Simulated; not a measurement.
# Sm2Co2TiC, PBE: a self-consistent calculation at fixed positions

Program: an electronic-structure code (development build), plane waves with its own PAW datasets. The cell is a known structure type with other elements put in, at an estimated volume. It was generated, and needn't be a real material.

## Input

Lengths are in Å, energies in eV and positions fractional. Keys for the starting density, mixing and convergence are left out.

```yaml
crystal:
  lattice:
    - [-2.04354385, 2.98714656, 4.44010826]
    - [4.08708771, 0.0, 0.0]
    - [2.04354385, 2.98714656, -4.44010826]
  atoms:
    - { symbol: Sm, position: [0.18923, 0.68923, 0.81077], spin: 5, spin_axis: [-0.35674, 0.52147, 0.77511] }
    - { symbol: Sm, position: [0.81077, 0.31077, 0.18923], spin: 5, spin_axis: [-0.35674, 0.52147, 0.77511] }
    - { symbol: Co, position: [0.29332, 0.0, 0.29332], spin: 3, spin_axis: [-0.35674, 0.52147, 0.77511] }
    - { symbol: Co, position: [0.70668, 0.0, 0.70668], spin: 3, spin_axis: [-0.35674, 0.52147, 0.77511] }
    - { symbol: Ti, position: [0.5, 0.5, 0.5], spin: 1, spin_axis: [-0.35674, 0.52147, 0.77511] }
    - { symbol: C, position: [0.0, 0.0, 0.0] }
kpoints:
  mp_grid: { grid: [4, 5, 4], shift: [0.5, 0.5, 0.5] }
magnetization:
  noncollinear: true
  spin_orbit: false
scf:
  occupations: { method: gaussian, width: 0.01 }
hamiltonian:
  pseudopotentials: { kind: paw }
  xc: pbe
basis:
  ecutwfc: 420
```

## Result

- Free energy: -29492.3430 eV per cell, -4915.3905 eV per atom (its zero depends on the PAW datasets)
- Energy extrapolated to zero smearing: -29492.3426 eV per cell
- Valence electrons: 82
- k-points at the start of the run: 26
- Spin: spinor wavefunctions
- Total spin moment of the cell: about (-4.3, 6.3, 9.3) μB

Electrons near each atom are the smooth valence density's integral over a sphere (radii in Å: Sm 1.40, Co 1.39, Ti 1.40, C 1.06). The spheres may overlap, only waves up to 11 Å⁻¹ are summed, and the values aren't ionic charges. The spin moments are the program's own, under a smooth weight round each atom that overlaps its neighbours', so an atom can show some of a neighbour's spin and they needn't add up to the total.

| Atom | Electrons | Spin moment (x, y, z), μB |
|---|---|---|
| Sm 1 | 13.79 | -1.87, 2.74, 4.07 |
| Sm 2 | 13.79 | -1.87, 2.74, 4.07 |
| Co 3 | 17.35 | 0.09, -0.14, -0.20 |
| Co 4 | 17.35 | 0.09, -0.14, -0.20 |
| Ti 5 | 11.07 | -0.18, 0.26, 0.39 |
| C 6 | 4.03 | 0.01, -0.01, -0.02 |

Long-wave Fourier components of the smooth valence density, as its integral over the cell times exp(-iG·r), in electrons:

| h k l | d, Å | Re | Im |
|---|---|---|---|
| 0 0 1 | 4.957 | -5.35 | 0.00 |
| 1 0 0 | 4.957 | -5.35 | 0.00 |
| 1 0 -1 | 4.440 | 25.1 | 0.00 |
| 0 1 0 | 3.713 | 14.5 | 0.00 |
| 1 -1 -1 | 3.713 | 14.5 | 0.00 |
| 0 1 1 | 3.373 | -16.1 | 0.00 |
| 1 -1 0 | 3.373 | -16.1 | 0.00 |
| 1 0 1 | 2.987 | 5.56 | 0.00 |
| 0 1 -1 | 2.686 | 13.6 | 0.00 |
| 1 1 0 | 2.686 | 13.6 | 0.00 |
| 1 -1 -2 | 2.686 | 13.6 | 0.00 |
| 2 -1 -1 | 2.686 | 13.6 | 0.00 |
| 1 0 -2 | 2.652 | -24.9 | 0.00 |
| 2 0 -1 | 2.652 | -24.9 | 0.00 |

This state isn't known to be the ground state. An open f shell has many self-consistent states, and a run often ends in a higher one.
